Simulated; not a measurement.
# Sb2YbCr2, a composed functional: a self-consistent calculation at fixed positions

Program: an electronic-structure code (development build), plane waves with its own PAW datasets. The cell is a known structure type with other elements put in, at an estimated volume. It was generated, and needn't be a real material.

## Input

Lengths are in Å, energies in eV and positions fractional. Keys for the starting density, mixing and convergence are left out.

```yaml
crystal:
  lattice:
    - [4.511054, 0.0, 0.0]
    - [-2.255527, 3.906689, 0.0]
    - [0.0, 0.0, 7.314699]
  atoms:
    - { symbol: Sb, position: [0.6667, 0.3333, 0.24529] }
    - { symbol: Sb, position: [0.3333, 0.6667, 0.75471] }
    - { symbol: Yb, position: [0.0, 0.0, 0.0] }
    - { symbol: Cr, position: [0.6667, 0.3333, 0.6317] }
    - { symbol: Cr, position: [0.3333, 0.6667, 0.3683] }
kpoints:
  mp_grid: { grid: [5, 5, 3], shift: [0.0, 0.0, 0.0] }
magnetization:
  spin_polarized: false
scf:
  occupations: { method: fermi_dirac }
  lower_state_search: "off"
hamiltonian:
  pseudopotentials: { kind: paw }
  xc: { exchange: slater, correlation: lda }
basis:
  ecutwfc: 420
```

## Result

- Free energy: -32875.9474 eV per cell, -6575.1895 eV per atom (its zero depends on the PAW datasets)
- Energy extrapolated to zero smearing: -32875.7349 eV per cell
- Valence electrons: 82
- k-points at the start of the run: 24
- Spin: not polarised

Electrons near each atom are the smooth valence density's integral over a sphere (radii in Å: Sb 1.40, Yb 1.40, Cr 1.40). The spheres may overlap, only waves up to 11 Å⁻¹ are summed, and the values aren't ionic charges.

| Atom | Electrons |
|---|---|
| Sb 1 | 13.26 |
| Sb 2 | 13.26 |
| Yb 3 | 22.01 |
| Cr 4 | 13.00 |
| Cr 5 | 13.00 |

Long-wave Fourier components of the smooth valence density, as its integral over the cell times exp(-iG·r), in electrons:

| h k l | d, Å | Re | Im |
|---|---|---|---|
| 0 0 1 | 7.315 | 5.39 | 0.00 |
| 0 1 0 | 3.907 | -2.84 | 0.00 |
| 1 0 0 | 3.907 | -2.84 | 0.00 |
| 1 -1 0 | 3.907 | -2.86 | 0.00 |
| 0 0 2 | 3.657 | -4.11 | 0.00 |
| 0 1 1 | 3.446 | 20.1 | 0.00 |
| 0 1 -1 | 3.446 | 28.4 | 0.00 |
| 1 0 1 | 3.446 | 28.4 | 0.00 |
| 1 0 -1 | 3.446 | 20.1 | 0.00 |
| 1 -1 1 | 3.446 | 20.1 | 0.00 |
| 1 -1 -1 | 3.446 | 28.4 | 0.00 |
| 0 1 2 | 2.670 | 8.41 | 0.00 |
| 0 1 -2 | 2.670 | 39.6 | 0.00 |
| 1 0 2 | 2.670 | 39.6 | 0.00 |

This state isn't known to be the ground state.
